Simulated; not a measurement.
# Rh4Al2Ca4, PBEsol: a self-consistent calculation at fixed positions

Program: an electronic-structure code (development build), plane waves with its own PAW datasets. The cell is a known structure type with other elements put in, then strained and with its atoms displaced. It was generated, and needn't be a real material.

## Input

Lengths are in Å, energies in eV and positions fractional. Keys for the starting density, mixing and convergence are left out.

```yaml
crystal:
  lattice:
    - [4.77246, 2.829166, -0.008091]
    - [4.833119, -2.932751, 0.041645]
    - [1.534526, 0.048708, -7.489688]
  atoms:
    - { symbol: Rh, position: [0.250487, 0.975807, 0.008875] }
    - { symbol: Rh, position: [0.007636, 0.767028, 0.492212] }
    - { symbol: Rh, position: [0.743922, 0.992278, 0.998476] }
    - { symbol: Rh, position: [0.980192, 0.272129, 0.488654] }
    - { symbol: Al, position: [0.1075, 0.892102, 0.749272] }
    - { symbol: Al, position: [0.895129, 0.096799, 0.256203] }
    - { symbol: Ca, position: [0.497803, 0.207397, 0.650089] }
    - { symbol: Ca, position: [0.77382, 0.523297, 0.847319] }
    - { symbol: Ca, position: [0.518385, 0.788935, 0.343206] }
    - { symbol: Ca, position: [0.21298, 0.485633, 0.152269] }
kpoints:
  mp_grid: { grid: [4, 4, 3], shift: [0.5, 0.5, 0.5] }
magnetization:
  spin_polarized: false
scf:
  occupations: { method: fermi_dirac }
  lower_state_search: "off"
hamiltonian:
  pseudopotentials: { kind: paw }
  xc: pbesol
basis:
  ecutwfc: 420
```

## Result

- Free energy: -33584.2869 eV per cell, -3358.4287 eV per atom (its zero depends on the PAW datasets)
- Energy extrapolated to zero smearing: -33584.1960 eV per cell
- Valence electrons: 114
- k-points at the start of the run: 24
- Spin: not polarised

Electrons near each atom are the smooth valence density's integral over a sphere (radii in Å: Rh 1.40, Al 1.40, Ca 1.40). The spheres may overlap, only waves up to 11 Å⁻¹ are summed, and the values aren't ionic charges.

| Atom | Electrons |
|---|---|
| Rh 1 | 16.36 |
| Rh 2 | 16.40 |
| Rh 3 | 16.33 |
| Rh 4 | 16.32 |
| Al 5 | 2.40 |
| Al 6 | 2.61 |
| Ca 7 | 8.53 |
| Ca 8 | 8.50 |
| Ca 9 | 8.56 |
| Ca 10 | 8.54 |

Long-wave Fourier components of the smooth valence density, as its integral over the cell times exp(-iG·r), in electrons:

| h k l | d, Å | Re | Im |
|---|---|---|---|
| 0 0 1 | 7.494 | 0.01 | -2.84 |
| 0 1 0 | 4.968 | 19.4 | 3.52 |
| 1 0 0 | 4.861 | 18.0 | 1.97 |
| 1 1 0 | 4.707 | -3.36 | 0.15 |
| 1 1 1 | 4.397 | -2.22 | 0.35 |
| 0 1 1 | 4.322 | 25.3 | 2.64 |
| 1 0 1 | 4.314 | -27.7 | -3.43 |
| 0 1 -1 | 3.980 | 8.33 | 3.46 |
| 1 0 -1 | 3.877 | -7.34 | 0.54 |
| 0 0 2 | 3.747 | 39.0 | 1.76 |
| 1 1 -1 | 3.673 | 0.08 | -0.46 |
| 1 1 2 | 3.263 | 24.1 | 0.27 |
| 1 0 2 | 3.151 | 10.8 | 3.10 |
| 0 1 2 | 3.129 | 12.4 | 0.56 |

This state isn't known to be the ground state.
